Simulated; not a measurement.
# NbO6GdCs2, PBE: a self-consistent calculation at fixed positions

Program: an electronic-structure code (development build), plane waves with its own PAW datasets. The cell is a known structure type with other elements put in, then strained and with its atoms displaced. It was generated, and needn't be a real material.

## Input

Lengths are in Å, energies in eV and positions fractional. Keys for the starting density, mixing and convergence are left out.

```yaml
crystal:
  lattice:
    - [-0.068335, 6.113867, 0.067416]
    - [6.229469, -0.068335, -0.169769]
    - [3.201131, 2.97489, -4.359443]
  atoms:
    - { symbol: Nb, position: [0.508861, 0.533524, 0.983453] }
    - { symbol: O, position: [0.266466, 0.275978, 0.460977] }
    - { symbol: O, position: [0.684294, 0.741903, 0.552733] }
    - { symbol: Gd, position: [0.011857, 0.963806, 0.008935] }
    - { symbol: O, position: [0.283588, 0.247094, 0.998065] }
    - { symbol: O, position: [0.223257, 0.695758, 0.04676] }
    - { symbol: O, position: [0.695351, 0.75634, 0.004209] }
    - { symbol: O, position: [0.75831, 0.321339, 0.007557] }
    - { symbol: Cs, position: [0.7247, 0.22425, 0.51309] }
    - { symbol: Cs, position: [0.255411, 0.747165, 0.489449] }
kpoints:
  mp_grid: { grid: [4, 4, 4], shift: [0.0, 0.0, 0.5] }
magnetization:
  spin_polarized: false
scf:
  occupations: { method: fermi_dirac }
  lower_state_search: "off"
hamiltonian:
  pseudopotentials: { kind: paw }
  xc: pbe
basis:
  ecutwfc: 420
```

## Result

- Free energy: -28629.1844 eV per cell, -2862.9184 eV per atom (its zero depends on the PAW datasets)
- Energy extrapolated to zero smearing: -28628.7379 eV per cell
- Valence electrons: 85
- k-points at the start of the run: 32
- Spin: not polarised

Electrons near each atom are the smooth valence density's integral over a sphere (radii in Å: Nb 1.40, O 0.95, Gd 1.40, Cs 1.40). The spheres may overlap, only waves up to 11 Å⁻¹ are summed, and the values aren't ionic charges.

| Atom | Electrons |
|---|---|
| Nb 1 | 12.10 |
| O 2 | 5.57 |
| O 3 | 5.69 |
| Gd 4 | 15.84 |
| O 5 | 5.52 |
| O 6 | 5.67 |
| O 7 | 5.71 |
| O 8 | 5.54 |
| Cs 9 | 6.77 |
| Cs 10 | 6.76 |

Long-wave Fourier components of the smooth valence density, as its integral over the cell times exp(-iG·r), in electrons:

| h k l | d, Å | Re | Im |
|---|---|---|---|
| 0 1 1 | 5.178 | 0.01 | 4.33 |
| 1 0 0 | 5.034 | -1.28 | -1.16 |
| 1 0 1 | 4.934 | 1.33 | -2.47 |
| 0 1 0 | 4.915 | 0.07 | 5.52 |
| 1 -1 0 | 4.407 | 21.5 | -0.47 |
| 1 1 1 | 4.314 | 21.8 | -3.21 |
| 0 0 1 | 4.303 | 22.6 | -1.14 |
| 1 -1 -1 | 3.166 | 16.0 | -6.42 |
| 0 2 1 | 3.111 | 15.7 | 3.93 |
| 1 1 2 | 3.082 | 14.2 | -2.52 |
| 2 0 1 | 3.056 | 15.0 | 0.28 |
| 1 1 0 | 3.012 | 13.4 | -0.60 |
| 1 -1 1 | 2.998 | 13.7 | -2.56 |
| 1 -2 -1 | 2.707 | 7.08 | -4.97 |

This state isn't known to be the ground state.
